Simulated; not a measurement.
# Th2Se6Mn2, PBE +U: a self-consistent calculation at fixed positions

Program: an electronic-structure code (development build), plane waves with its own PAW datasets. The cell is strained, with displaced atoms. It was generated, and needn't be a real material.

## Input

Lengths are in Å, energies in eV and positions fractional. Keys for the starting density, mixing and convergence are left out.

```yaml
crystal:
  lattice:
    - [4.000653, 0.029329, -0.07929]
    - [1.953772, -6.414549, -0.006051]
    - [0.182728, 0.048774, -9.388857]
  atoms:
    - { symbol: Th, position: [0.789691, 0.476793, 0.74948] }
    - { symbol: Th, position: [0.320721, 0.495221, 0.25101] }
    - { symbol: Se, position: [0.07602, 0.854362, 0.75115] }
    - { symbol: Se, position: [0.821778, 0.152447, 0.236239] }
    - { symbol: Mn, position: [0.000497, 0.961423, 0.99294], spin: 4.5 }
    - { symbol: Mn, position: [0.012012, 0.987311, 0.505844], spin: -4.5 }
    - { symbol: Se, position: [0.369084, 0.278594, 0.95476] }
    - { symbol: Se, position: [0.691807, 0.689402, 0.442195] }
    - { symbol: Se, position: [0.648376, 0.695416, 0.076583] }
    - { symbol: Se, position: [0.438179, 0.233346, 0.573717] }
kpoints:
  mp_grid: { grid: [5, 3, 2], shift: [0.0, 0.5, 0.5] }
magnetization:
  spin_polarized: true
scf:
  occupations: { method: fermi_dirac }
hamiltonian:
  pseudopotentials: { kind: paw }
  xc: pbe
  hubbard:
    projectors: all-electron-ortho-atomic
    sites: [{ species: Mn, l: d, u_eff: 2.48 }]
    double_counting: amf
basis:
  ecutwfc: 420
```

## Result

- Free energy: -67090.5568 eV per cell, -6709.0557 eV per atom (its zero depends on the PAW datasets)
- Energy extrapolated to zero smearing: -67090.5555 eV per cell
- Valence electrons: 150
- k-points at the start of the run: 15
- Spin: collinear
- Total spin moment of the cell: about 0.0 μB

Electrons near each atom are the smooth valence density's integral over a sphere (radii in Å: Th 1.40, Se 1.40, Mn 1.40). The spheres may overlap, only waves up to 11 Å⁻¹ are summed, and the values aren't ionic charges. The spin moments are the program's own, from other spheres that don't overlap.

| Atom | Electrons | Spin moment, μB |
|---|---|---|
| Th 1 | 8.42 | 0.00 |
| Th 2 | 8.65 | 0.01 |
| Se 3 | 15.17 | 0.00 |
| Se 4 | 15.19 | 0.01 |
| Mn 5 | 14.07 | 0.81 |
| Mn 6 | 14.05 | -0.85 |
| Se 7 | 15.06 | 0.01 |
| Se 8 | 15.12 | -0.01 |
| Se 9 | 15.18 | 0.01 |
| Se 10 | 15.13 | -0.02 |

Long-wave Fourier components of the smooth valence density, as its integral over the cell times exp(-iG·r), in electrons:

| h k l | d, Å | Re | Im |
|---|---|---|---|
| 0 0 1 | 9.383 | 1.60 | -0.22 |
| 0 1 0 | 6.428 | 14.7 | 0.78 |
| 0 1 -1 | 5.328 | -1.52 | -5.75 |
| 0 1 1 | 5.279 | -3.55 | 5.60 |
| 0 0 2 | 4.691 | 21.2 | -7.53 |
| 1 0 0 | 3.833 | 6.67 | 12.8 |
| 0 1 -2 | 3.808 | 15.8 | 5.30 |
| 1 1 0 | 3.802 | 18.8 | 11.9 |
| 0 1 2 | 3.772 | 8.82 | -0.41 |
| 1 0 1 | 3.600 | 20.3 | 2.87 |
| 1 1 1 | 3.567 | -7.35 | 0.31 |
| 1 0 -1 | 3.499 | -19.6 | -12.0 |
| 1 1 -1 | 3.483 | 10.0 | 2.30 |
| 0 2 0 | 3.214 | -17.1 | -4.87 |

This state isn't known to be the ground state.
